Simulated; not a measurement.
# Cs2KF6Mn, PBE +U: a self-consistent calculation at fixed positions

Program: an electronic-structure code (development build), plane waves with its own PAW datasets. The cell is a known structure type with other elements put in, at an estimated volume. It was generated, and needn't be a real material.

## Input

Lengths are in Å, energies in eV and positions fractional. Keys for the starting density, mixing and convergence are left out.

```yaml
crystal:
  lattice:
    - [0.0, 4.483865, 4.483865]
    - [4.483865, 0.0, 4.483865]
    - [4.483865, 4.483865, 0.0]
  atoms:
    - { symbol: Cs, position: [0.25, 0.25, 0.25] }
    - { symbol: Cs, position: [0.75, 0.75, 0.75] }
    - { symbol: K, position: [0.5, 0.5, 0.5] }
    - { symbol: F, position: [0.78, 0.22, 0.22] }
    - { symbol: F, position: [0.22, 0.78, 0.22] }
    - { symbol: F, position: [0.22, 0.78, 0.78] }
    - { symbol: F, position: [0.78, 0.22, 0.78] }
    - { symbol: F, position: [0.22, 0.22, 0.78] }
    - { symbol: F, position: [0.78, 0.78, 0.22] }
    - { symbol: Mn, position: [0.0, 0.0, 0.0], spin: 4.5 }
kpoints:
  mp_grid: { grid: [4, 4, 4], shift: [0.0, 0.0, 0.0] }
magnetization:
  spin_polarized: true
scf:
  occupations: { method: fermi_dirac }
hamiltonian:
  pseudopotentials: { kind: paw }
  xc: pbe
  hubbard:
    projectors: all-electron-ortho-atomic
    sites: [{ species: Mn, l: d, u_eff: 3.69 }]
    double_counting: amf
basis:
  ecutwfc: 420
```

## Result

- Free energy: -21640.5753 eV per cell, -2164.0575 eV per atom (its zero depends on the PAW datasets)
- Energy extrapolated to zero smearing: -21640.5753 eV per cell
- Valence electrons: 84
- k-points at the start of the run: 36 (the crystal's symmetry wasn't imposed)
- Spin: collinear, with every site's spin moment under 0.01 μB

Electrons near each atom are the smooth valence density's integral over a sphere (radii in Å: Cs 1.40, K 1.40, F 0.96, Mn 1.40). The spheres may overlap, only waves up to 11 Å⁻¹ are summed, and the values aren't ionic charges.

| Atom | Electrons |
|---|---|
| Cs 1 | 6.70 |
| Cs 2 | 6.70 |
| K 3 | 7.93 |
| F 4 | 6.70 |
| F 5 | 6.70 |
| F 6 | 6.70 |
| F 7 | 6.70 |
| F 8 | 6.70 |
| F 9 | 6.70 |
| Mn 10 | 14.80 |

Eigenvalues of the Hubbard occupation matrices (spin up; spin down):

- Mn 10 3d: 0.08 0.20 0.23 1.00 1.00; 0.08 0.20 0.23 1.00 1.00

Long-wave Fourier components of the smooth valence density, as its integral over the cell times exp(-iG·r), in electrons:

| h k l | d, Å | Re | Im |
|---|---|---|---|
| 0 0 1 | 5.178 | 13.0 | 0.00 |
| 0 1 0 | 5.178 | 13.0 | 0.00 |
| 1 0 0 | 5.178 | 13.0 | 0.00 |
| 1 1 1 | 5.178 | 13.0 | 0.00 |
| 0 1 1 | 4.484 | 21.9 | 0.00 |
| 1 0 1 | 4.484 | 21.9 | 0.00 |
| 1 1 0 | 4.484 | 21.9 | 0.00 |
| 0 1 -1 | 3.171 | 12.7 | 0.00 |
| 1 0 -1 | 3.171 | 12.7 | 0.00 |
| 1 1 2 | 3.171 | 12.7 | 0.00 |
| 1 2 1 | 3.171 | 12.7 | 0.00 |
| 1 -1 0 | 3.171 | 12.7 | 0.00 |
| 2 1 1 | 3.171 | 12.7 | 0.00 |
| 0 1 2 | 2.704 | 3.28 | 0.00 |

This state isn't known to be the ground state.
